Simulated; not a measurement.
# Pt4Lu2, PBE: a self-consistent calculation at fixed positions

Program: an electronic-structure code (development build), plane waves with its own PAW datasets. The cell is a known structure type with other elements put in, then strained and with its atoms displaced. It was generated, and needn't be a real material.

## Input

Lengths are in Å, energies in eV and positions fractional. Keys for the starting density, mixing and convergence are left out.

```yaml
crystal:
  lattice:
    - [-0.008215, 3.787377, 3.995738]
    - [3.870768, 0.014746, 3.972777]
    - [3.889463, 3.783111, -0.003949]
  atoms:
    - { symbol: Pt, position: [0.513154, 0.516595, 0.472222] }
    - { symbol: Pt, position: [0.035429, 0.460411, 0.483003] }
    - { symbol: Pt, position: [0.486551, 0.484098, 0.994878] }
    - { symbol: Pt, position: [0.521546, 0.022261, 0.496741] }
    - { symbol: Lu, position: [0.126669, 0.100045, 0.14917] }
    - { symbol: Lu, position: [0.822216, 0.900817, 0.899546] }
kpoints:
  mp_grid: { grid: [4, 4, 4], shift: [0.5, 0.0, 0.0] }
magnetization:
  spin_polarized: false
scf:
  occupations: { method: fermi_dirac }
  lower_state_search: "off"
hamiltonian:
  pseudopotentials: { kind: paw }
  xc: pbe
basis:
  ecutwfc: 420
```

## Result

- Free energy: -79562.5759 eV per cell, -13260.4293 eV per atom (its zero depends on the PAW datasets)
- Energy extrapolated to zero smearing: -79562.5070 eV per cell
- Valence electrons: 122
- k-points at the start of the run: 32
- Spin: not polarised

Electrons near each atom are the smooth valence density's integral over a sphere (radii in Å: Pt 1.40, Lu 1.40). The spheres may overlap, only waves up to 11 Å⁻¹ are summed, and the values aren't ionic charges.

| Atom | Electrons |
|---|---|
| Pt 1 | 17.05 |
| Pt 2 | 17.06 |
| Pt 3 | 17.04 |
| Pt 4 | 17.10 |
| Lu 5 | 22.81 |
| Lu 6 | 22.83 |

Long-wave Fourier components of the smooth valence density, as its integral over the cell times exp(-iG·r), in electrons:

| h k l | d, Å | Re | Im |
|---|---|---|---|
| 1 0 0 | 4.493 | -5.21 | 2.60 |
| 0 0 1 | 4.487 | 0.62 | -8.28 |
| 1 1 1 | 4.482 | -1.86 | 1.41 |
| 0 1 0 | 4.459 | 5.34 | -5.48 |
| 1 1 0 | 3.986 | -0.41 | 3.18 |
| 0 1 1 | 3.884 | 5.53 | 4.38 |
| 1 0 1 | 3.778 | -6.52 | -0.38 |
| 1 0 -1 | 2.791 | 30.7 | 8.61 |
| 1 2 1 | 2.772 | -31.8 | -12.0 |
| 2 1 1 | 2.749 | -30.3 | -6.25 |
| 0 1 -1 | 2.735 | 31.2 | 4.35 |
| 1 1 2 | 2.712 | -31.6 | 8.77 |
| 1 -1 0 | 2.704 | 30.9 | 9.46 |
| 2 1 0 | 2.393 | -39.8 | -9.31 |

This state isn't known to be the ground state.
